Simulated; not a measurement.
# OsF6K, a composed functional: a self-consistent calculation at fixed positions

Program: an electronic-structure code (development build), plane waves with its own PAW datasets. The cell is strained, with displaced atoms. It was generated, and needn't be a real material.

## Input

Lengths are in Å, energies in eV and positions fractional. Keys for the starting density, mixing and convergence are left out.

```yaml
crystal:
  lattice:
    - [5.008017, -0.026858, -0.014975]
    - [-0.652584, 5.07012, -0.005917]
    - [-0.636836, -0.728085, 4.817103]
  atoms:
    - { symbol: Os, position: [0.001028, 0.992188, 0.986763] }
    - { symbol: F, position: [0.718631, 0.808559, 0.08655] }
    - { symbol: F, position: [0.093855, 0.719403, 0.76827] }
    - { symbol: F, position: [0.800771, 0.099745, 0.735265] }
    - { symbol: F, position: [0.279879, 0.211338, 0.894182] }
    - { symbol: F, position: [0.903891, 0.28522, 0.207688] }
    - { symbol: F, position: [0.200469, 0.891209, 0.277401] }
    - { symbol: K, position: [0.49534, 0.514837, 0.497192] }
kpoints:
  mp_grid: { grid: [4, 4, 4], shift: [0.0, 0.0, 0.5] }
magnetization:
  spin_polarized: false
scf:
  occupations: { method: fermi_dirac }
  lower_state_search: "off"
hamiltonian:
  pseudopotentials: { kind: paw }
  xc: { exchange: { pbe: 0.59, b88: 0.41 }, correlation: pbesol }
basis:
  ecutwfc: 420
```

## Result

- Free energy: -17819.0694 eV per cell, -2227.3837 eV per atom (its zero depends on the PAW datasets)
- Energy extrapolated to zero smearing: -17818.8856 eV per cell
- Valence electrons: 67
- k-points at the start of the run: 32
- Spin: not polarised

Electrons near each atom are the smooth valence density's integral over a sphere (radii in Å: Os 1.40, F 0.96, K 1.40). The spheres may overlap, only waves up to 11 Å⁻¹ are summed, and the values aren't ionic charges.

| Atom | Electrons |
|---|---|
| Os 1 | 17.33 |
| F 2 | 6.85 |
| F 3 | 6.81 |
| F 4 | 6.92 |
| F 5 | 6.79 |
| F 6 | 6.75 |
| F 7 | 6.80 |
| K 8 | 7.78 |

Long-wave Fourier components of the smooth valence density, as the integral over the cell of the density times exp(-iG·r), in electrons:

| h k l | d, Å | Re | Im |
|---|---|---|---|
| 0 1 0 | 5.008 | 16.9 | 1.30 |
| 1 0 0 | 4.906 | 17.6 | -0.28 |
| 0 0 1 | 4.814 | 16.6 | 1.70 |
| 1 -1 0 | 3.808 | 14.4 | 0.78 |
| 0 1 -1 | 3.768 | 15.6 | -2.17 |
| 1 0 -1 | 3.731 | 13.9 | 0.36 |
| 1 1 0 | 3.264 | 17.3 | 0.87 |
| 0 1 1 | 3.234 | 17.9 | 0.04 |
| 1 0 1 | 3.202 | 16.1 | 2.38 |
| 1 1 -1 | 2.994 | 9.81 | 0.66 |
| 1 -1 -1 | 2.990 | 10.3 | -1.20 |
| 1 -1 1 | 2.983 | 10.9 | 2.24 |
| 0 2 0 | 2.504 | -3.03 | 1.35 |
| 1 1 1 | 2.481 | -19.0 | 0.61 |

This state isn't known to be the ground state.
